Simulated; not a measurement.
# Mg2Na2As2, PBEsol with spin-orbit coupling: a self-consistent calculation at fixed positions

Program: an electronic-structure code (development build), plane waves with its own PAW datasets. The cell is strained, with displaced atoms. It was generated, and needn't be a real material.

## Input

Lengths are in Å, energies in eV and positions fractional. Keys for the starting density, mixing and convergence are left out.

```yaml
crystal:
  lattice:
    - [4.495241, 0.018487, 0.002652]
    - [0.018487, 4.490222, 0.006215]
    - [0.004281, 0.010033, 6.775946]
  atoms:
    - { symbol: Mg, position: [0.995379, 0.997406, 0.00077] }
    - { symbol: Mg, position: [0.515322, 0.49689, 0.986346] }
    - { symbol: Na, position: [0.49865, 0.025953, 0.658705] }
    - { symbol: Na, position: [0.005949, 0.493069, 0.343726] }
    - { symbol: As, position: [0.538664, 0.031644, 0.234342] }
    - { symbol: As, position: [0.985875, 0.480396, 0.764318] }
kpoints:
  mp_grid: { grid: [4, 4, 3], shift: [0.5, 0.5, 0.0] }
magnetization:
  noncollinear: true
  spin_orbit: true
scf:
  occupations: { method: gaussian, width: 0.0448 }
hamiltonian:
  pseudopotentials: { kind: paw_fr }
  xc: pbesol
basis:
  ecutwfc: 420
```

## Result

- Free energy: -16405.6561 eV per cell, -2734.2760 eV per atom (its zero depends on the PAW datasets)
- Energy extrapolated to zero smearing: -16405.6561 eV per cell
- Valence electrons: 68
- k-points at the start of the run: 24
- Spin: spinor wavefunctions, with every site's spin moment under 0.01 μB

Electrons near each atom are the smooth valence density's integral over a sphere (radii in Å: Mg 1.40, Na 1.40, As 1.40). The spheres may overlap, only waves up to 11 Å⁻¹ are summed, and the values aren't ionic charges.

| Atom | Electrons |
|---|---|
| Mg 1 | 9.00 |
| Mg 2 | 9.00 |
| Na 3 | 8.28 |
| Na 4 | 8.27 |
| As 5 | 14.07 |
| As 6 | 14.10 |

Long-wave Fourier components of the smooth valence density, as the integral over the cell of the density times exp(-iG·r), in electrons:

| h k l | d, Å | Re | Im |
|---|---|---|---|
| 0 0 1 | 6.776 | 11.7 | 0.80 |
| 1 0 0 | 4.495 | 0.35 | 4.82 |
| 0 1 0 | 4.490 | -0.25 | -5.61 |
| 1 0 1 | 3.748 | 1.42 | 11.5 |
| 0 1 1 | 3.748 | 0.14 | -11.0 |
| 1 0 -1 | 3.744 | -1.61 | -8.35 |
| 0 1 -1 | 3.738 | 0.38 | 11.8 |
| 0 0 2 | 3.388 | -12.1 | 1.10 |
| 1 1 0 | 3.190 | -18.8 | 3.06 |
| 1 -1 0 | 3.164 | -19.9 | -0.54 |
| 1 1 1 | 2.889 | 24.6 | -0.67 |
| 1 1 -1 | 2.883 | 13.8 | -0.34 |
| 1 -1 -1 | 2.868 | 17.5 | -0.87 |
| 1 -1 1 | 2.865 | 20.5 | 0.22 |

This state isn't known to be the ground state.
